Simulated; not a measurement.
# GaV4Se8, r2SCAN: a self-consistent calculation at fixed positions

Program: an electronic-structure code (development build), plane waves with its own PAW datasets. The cell is strained, with displaced atoms. It was generated, and needn't be a real material.

## Input

Lengths are in Å, energies in eV and positions fractional. Keys for the starting density, mixing and convergence are left out.

```yaml
crystal:
  lattice:
    - [0.004752, 5.136347, 5.126126]
    - [5.155321, -0.013414, 5.144292]
    - [5.156805, 5.155998, -0.014898]
  atoms:
    - { symbol: Ga, position: [0.00897, 0.99266, 0.023246] }
    - { symbol: V, position: [0.615986, 0.60066, 0.603925] }
    - { symbol: V, position: [0.193201, 0.589875, 0.595128] }
    - { symbol: V, position: [0.630946, 0.588809, 0.199253] }
    - { symbol: V, position: [0.604852, 0.178656, 0.605555] }
    - { symbol: Se, position: [0.365939, 0.372721, 0.356947] }
    - { symbol: Se, position: [0.88252, 0.34495, 0.402764] }
    - { symbol: Se, position: [0.371998, 0.370967, 0.890122] }
    - { symbol: Se, position: [0.336579, 0.908819, 0.381695] }
    - { symbol: Se, position: [0.865963, 0.86134, 0.868577] }
    - { symbol: Se, position: [0.395498, 0.850212, 0.886054] }
    - { symbol: Se, position: [0.859733, 0.871094, 0.412409] }
    - { symbol: Se, position: [0.869912, 0.399421, 0.87051] }
kpoints:
  mp_grid: { grid: [3, 3, 3], shift: [0.5, 0.5, 0.0] }
magnetization:
  spin_polarized: false
scf:
  occupations: { method: fermi_dirac, width: 0.0748 }
  lower_state_search: "off"
hamiltonian:
  pseudopotentials: { kind: paw }
  xc: r2scan
basis:
  ecutwfc: 500
```

## Result

- Free energy: -59293.1803 eV per cell, -4561.0139 eV per atom (its zero depends on the PAW datasets)
- Energy extrapolated to zero smearing: -59293.0752 eV per cell
- Valence electrons: 193
- k-points at the start of the run: 14
- Spin: not polarised

Electrons near each atom are the smooth valence density's integral over a sphere (radii in Å: Ga 1.40, V 1.40, Se 1.40). The spheres may overlap, only waves up to 11 Å⁻¹ are summed, and the values aren't ionic charges.

| Atom | Electrons |
|---|---|
| Ga 1 | 12.25 |
| V 2 | 12.08 |
| V 3 | 12.13 |
| V 4 | 12.07 |
| V 5 | 12.18 |
| Se 6 | 15.11 |
| Se 7 | 15.31 |
| Se 8 | 15.11 |
| Se 9 | 15.02 |
| Se 10 | 15.04 |
| Se 11 | 15.12 |
| Se 12 | 15.17 |
| Se 13 | 15.10 |

Long-wave Fourier components of the smooth valence density, as its integral over the cell times exp(-iG·r), in electrons:

| h k l | d, Å | Re | Im |
|---|---|---|---|
| 0 0 1 | 5.960 | -14.3 | 10.6 |
| 0 1 0 | 5.958 | -11.8 | 8.78 |
| 1 1 1 | 5.937 | -12.2 | -13.6 |
| 1 0 0 | 5.930 | -8.90 | 11.3 |
| 0 1 1 | 5.154 | 9.52 | 0.34 |
| 1 0 1 | 5.153 | 7.62 | -3.12 |
| 1 1 0 | 5.143 | 15.9 | -0.19 |
| 0 1 -1 | 3.652 | 12.5 | 6.62 |
| 1 1 2 | 3.646 | 14.1 | -4.64 |
| 1 -1 0 | 3.642 | 14.5 | -3.29 |
| 1 2 1 | 3.641 | 12.6 | 1.65 |
| 1 0 -1 | 3.639 | 12.7 | -1.49 |
| 2 1 1 | 3.628 | 11.3 | -5.58 |
| 1 0 2 | 3.113 | 22.4 | 8.70 |

This state isn't known to be the ground state.
